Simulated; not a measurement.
# Ru2C3, a composed functional: a self-consistent calculation at fixed positions

Program: an electronic-structure code (development build), plane waves with its own PAW datasets. The cell is a known structure type with other elements put in, at an estimated volume. It was generated, and needn't be a real material.

## Input

Lengths are in Å, energies in eV and positions fractional. Keys for the starting density, mixing and convergence are left out.

```yaml
crystal:
  lattice:
    - [2.344611, 2.281034, 0.0]
    - [2.344611, -2.281034, 0.0]
    - [-1.191059, 0.0, -4.691436]
  atoms:
    - { symbol: Ru, position: [0.8087, 0.8087, 0.2011] }
    - { symbol: Ru, position: [0.1913, 0.1913, 0.7989] }
    - { symbol: C, position: [0.2989, 0.2989, 0.2615] }
    - { symbol: C, position: [0.7011, 0.7011, 0.7385] }
    - { symbol: C, position: [0.5, 0.5, 0.5] }
kpoints:
  mp_grid: { grid: [6, 6, 4], shift: [0.0, 0.0, 0.5] }
magnetization:
  spin_polarized: false
scf:
  occupations: { method: fermi_dirac }
  lower_state_search: "off"
hamiltonian:
  pseudopotentials: { kind: paw }
  xc: { exchange: r2scan, correlation: pbe }
basis:
  ecutwfc: 500
```

## Result

- Free energy: -12530.3613 eV per cell, -2506.0723 eV per atom (its zero depends on the PAW datasets)
- Energy extrapolated to zero smearing: -12530.3014 eV per cell
- Valence electrons: 44
- k-points at the start of the run: 42
- Spin: not polarised

Electrons near each atom are the smooth valence density's integral over a sphere (radii in Å: Ru 1.40, C 1.06). The spheres may overlap, only waves up to 11 Å⁻¹ are summed, and the values aren't ionic charges.

| Atom | Electrons |
|---|---|
| Ru 1 | 15.19 |
| Ru 2 | 15.19 |
| C 3 | 4.35 |
| C 4 | 4.35 |
| C 5 | 4.86 |

Long-wave Fourier components of the smooth valence density, as its integral over the cell times exp(-iG·r), in electrons:

| h k l | d, Å | Re | Im |
|---|---|---|---|
| 0 0 1 | 4.691 | 4.21 | 0.00 |
| 0 1 0 | 3.220 | 3.48 | 0.00 |
| 1 0 0 | 3.220 | 3.48 | 0.00 |
| 0 1 -1 | 2.901 | -8.01 | 0.00 |
| 1 0 -1 | 2.901 | -8.01 | 0.00 |
| 0 1 1 | 2.462 | 14.1 | 0.00 |
| 1 0 1 | 2.462 | 14.1 | 0.00 |
| 0 0 2 | 2.346 | -13.7 | 0.00 |
| 1 -1 0 | 2.281 | 18.8 | 0.00 |
| 1 1 -1 | 2.277 | -15.5 | 0.00 |
| 1 1 0 | 2.272 | -11.5 | 0.00 |
| 0 1 -2 | 2.076 | -11.3 | 0.00 |
| 1 0 -2 | 2.076 | -11.3 | 0.00 |
| 1 -1 1 | 2.051 | 2.12 | 0.00 |

This state isn't known to be the ground state.
